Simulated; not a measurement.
# ScRh3Si, r2SCAN: a self-consistent calculation at fixed positions

Program: an electronic-structure code (development build), plane waves with its own PAW datasets. The cell is a known structure type with other elements put in, at an estimated volume. It was generated, and needn't be a real material.

## Input

Lengths are in Å, energies in eV and positions fractional. Keys for the starting density, mixing and convergence are left out.

```yaml
crystal:
  lattice:
    - [4.245292, 0.0, 0.0]
    - [0.0, 4.245292, 0.0]
    - [0.0, 0.0, 4.245292]
  atoms:
    - { symbol: Sc, position: [0.0, 0.0, 0.0] }
    - { symbol: Rh, position: [0.0, 0.5, 0.5] }
    - { symbol: Rh, position: [0.5, 0.0, 0.5] }
    - { symbol: Rh, position: [0.5, 0.5, 0.0] }
    - { symbol: Si, position: [0.5, 0.5, 0.5] }
kpoints:
  mp_grid: { grid: [4, 4, 4], shift: [0.0, 0.0, 0.0] }
magnetization:
  spin_polarized: false
scf:
  occupations: { method: fermi_dirac }
  lower_state_search: "off"
hamiltonian:
  pseudopotentials: { kind: paw }
  xc: r2scan
basis:
  ecutwfc: 500
```

## Result

- Free energy: -22027.7464 eV per cell, -4405.5493 eV per atom (its zero depends on the PAW datasets)
- Energy extrapolated to zero smearing: -22027.7298 eV per cell
- Valence electrons: 66
- k-points at the start of the run: 10
- Spin: not polarised

Electrons near each atom are the smooth valence density's integral over a sphere (radii in Å: Sc 1.40, Rh 1.40, Si 1.40). The spheres may overlap, only waves up to 11 Å⁻¹ are summed, and the values aren't ionic charges.

| Atom | Electrons |
|---|---|
| Sc 1 | 9.32 |
| Rh 2 | 16.68 |
| Rh 3 | 16.68 |
| Rh 4 | 16.68 |
| Si 5 | 6.01 |

Long-wave Fourier components of the smooth valence density, as its integral over the cell times exp(-iG·r), in electrons:

| h k l | d, Å | Re | Im |
|---|---|---|---|
| 0 0 1 | 4.245 | -7.58 | 0.00 |
| 0 1 0 | 4.245 | -7.58 | 0.00 |
| 1 0 0 | 4.245 | -7.58 | 0.00 |
| 0 1 1 | 3.002 | -3.47 | 0.00 |
| 0 1 -1 | 3.002 | -3.47 | 0.00 |
| 1 0 1 | 3.002 | -3.47 | 0.00 |
| 1 0 -1 | 3.002 | -3.47 | 0.00 |
| 1 1 0 | 3.002 | -3.47 | 0.00 |
| 1 -1 0 | 3.002 | -3.47 | 0.00 |
| 1 1 1 | 2.451 | 30.9 | 0.00 |
| 1 1 -1 | 2.451 | 30.9 | 0.00 |
| 1 -1 1 | 2.451 | 30.9 | 0.00 |
| 1 -1 -1 | 2.451 | 30.9 | 0.00 |
| 0 0 2 | 2.123 | 26.4 | 0.00 |

This state isn't known to be the ground state.
